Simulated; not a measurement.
# AlSiLi, r2SCAN: a self-consistent calculation at fixed positions

Program: an electronic-structure code (development build), plane waves with its own PAW datasets. The cell is a crystal's, with a point defect. It was generated, and needn't be a real material.

## Input

Lengths are in Å, energies in eV and positions fractional. Keys for the starting density, mixing and convergence are left out.

```yaml
crystal:
  lattice:
    - [-0.014398, 2.822634, 2.790117]
    - [2.948692, -0.039402, 2.81512]
    - [2.929807, 2.828752, -0.020516]
  atoms:
    - { symbol: Al, position: [0.976015, 0.964107, 0.009963] }
    - { symbol: Si, position: [0.500545, 0.481497, 0.502307] }
    - { symbol: Li, position: [0.268184, 0.238247, 0.262664] }
kpoints:
  mp_grid: { grid: [5, 5, 5], shift: [0.5, 0.5, 0.5] }
magnetization:
  spin_polarized: false
scf:
  occupations: { method: fermi_dirac }
  lower_state_search: "off"
hamiltonian:
  pseudopotentials: { kind: paw }
  xc: r2scan
basis:
  ecutwfc: 500
```

## Result

- Free energy: -1383.9104 eV per cell, -461.3035 eV per atom (its zero depends on the PAW datasets)
- Energy extrapolated to zero smearing: -1383.8950 eV per cell
- Valence electrons: 10
- k-points at the start of the run: 63
- Spin: not polarised

Electrons near each atom are the smooth valence density's integral over a sphere (radii in Å: Al 1.40, Si 1.40, Li 1.40). The spheres may overlap, only waves up to 11 Å⁻¹ are summed, and the values aren't ionic charges.

| Atom | Electrons |
|---|---|
| Al 1 | 1.94 |
| Si 2 | 3.22 |
| Li 3 | 3.50 |

Long-wave Fourier components of the smooth valence density, as its integral over the cell times exp(-iG·r), in electrons:

| h k l | d, Å | Re | Im |
|---|---|---|---|
| 0 1 0 | 3.342 | -0.61 | -2.02 |
| 0 0 1 | 3.314 | -0.89 | -2.04 |
| 1 0 0 | 3.302 | -0.97 | -1.86 |
| 1 1 1 | 3.281 | -0.47 | 2.08 |
| 0 1 1 | 2.946 | -0.50 | 0.19 |
| 1 0 1 | 2.845 | -0.61 | 0.39 |
| 1 1 0 | 2.813 | -0.74 | 0.30 |
| 1 -1 0 | 2.058 | 1.37 | -0.27 |
| 1 2 1 | 2.036 | 1.37 | -0.11 |
| 1 1 2 | 2.035 | 1.36 | -0.31 |
| 1 0 -1 | 2.033 | 1.37 | -0.07 |
| 0 1 -1 | 2.016 | 1.31 | 0.19 |
| 2 1 1 | 1.984 | 1.25 | -0.39 |
| 0 2 1 | 1.772 | -0.07 | 1.32 |

This state isn't known to be the ground state.
